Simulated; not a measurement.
# Na2I2O6, a composed functional: a self-consistent calculation at fixed positions

Program: an electronic-structure code (development build), plane waves with its own PAW datasets. The cell is strained, with displaced atoms. It was generated, and needn't be a real material.

## Input

Lengths are in Å, energies in eV and positions fractional. Keys for the starting density, mixing and convergence are left out.

```yaml
crystal:
  lattice:
    - [4.584491, 0.170204, -0.063694]
    - [-1.430814, 5.935703, -0.054284]
    - [-0.107208, -0.144982, 7.607559]
  atoms:
    - { symbol: Na, position: [0.909565, 0.97796, 0.802324] }
    - { symbol: Na, position: [0.954122, 0.008269, 0.295775] }
    - { symbol: I, position: [0.617247, 0.315248, 0.0545] }
    - { symbol: I, position: [0.638228, 0.419754, 0.553198] }
    - { symbol: O, position: [0.935609, 0.270458, 0.048279] }
    - { symbol: O, position: [0.915598, 0.269253, 0.539125] }
    - { symbol: O, position: [0.753046, 0.650629, 0.348098] }
    - { symbol: O, position: [0.435673, 0.121382, 0.835596] }
    - { symbol: O, position: [0.430012, 0.107724, 0.243372] }
    - { symbol: O, position: [0.776723, 0.635243, 0.741649] }
kpoints:
  mp_grid: { grid: [4, 3, 3], shift: [0.5, 0.5, 0.5] }
magnetization:
  spin_polarized: false
scf:
  occupations: { method: fermi_dirac }
  lower_state_search: "off"
hamiltonian:
  pseudopotentials: { kind: paw }
  xc: { exchange: { rpw86: 0.48, pbe: 0.52 }, correlation: pbe }
basis:
  ecutwfc: 420
```

## Result

- Free energy: -21468.2487 eV per cell, -2146.8249 eV per atom (its zero depends on the PAW datasets)
- Energy extrapolated to zero smearing: -21468.2487 eV per cell
- Valence electrons: 88
- k-points at the start of the run: 18
- Spin: not polarised

Electrons near each atom are the smooth valence density's integral over a sphere (radii in Å: Na 1.40, I 1.40, O 0.95). The spheres may overlap, only waves up to 11 Å⁻¹ are summed, and the values aren't ionic charges.

| Atom | Electrons |
|---|---|
| Na 1 | 8.37 |
| Na 2 | 8.38 |
| I 3 | 16.35 |
| I 4 | 15.65 |
| O 5 | 6.11 |
| O 6 | 5.80 |
| O 7 | 5.47 |
| O 8 | 5.52 |
| O 9 | 5.55 |
| O 10 | 5.61 |

Long-wave Fourier components of the smooth valence density, as its integral over the cell times exp(-iG·r), in electrons:

| h k l | d, Å | Re | Im |
|---|---|---|---|
| 0 0 1 | 7.603 | -0.32 | -0.31 |
| 0 1 0 | 5.982 | -2.06 | -29.0 |
| 0 1 -1 | 4.772 | 14.7 | -5.73 |
| 0 1 1 | 4.633 | 6.08 | -13.5 |
| 1 0 0 | 4.495 | -3.40 | 35.4 |
| 1 -1 0 | 3.995 | 9.49 | -25.4 |
| 1 0 -1 | 3.928 | -0.24 | -6.05 |
| 1 0 1 | 3.813 | -6.93 | -4.75 |
| 0 0 2 | 3.801 | 0.49 | -2.98 |
| 1 -1 -1 | 3.551 | -8.99 | -1.78 |
| 1 -1 1 | 3.522 | -7.54 | 2.26 |
| 1 1 0 | 3.293 | 17.6 | -4.64 |
| 0 1 -2 | 3.254 | -8.73 | -37.5 |
| 0 1 2 | 3.165 | -38.4 | -2.82 |

This state isn't known to be the ground state.
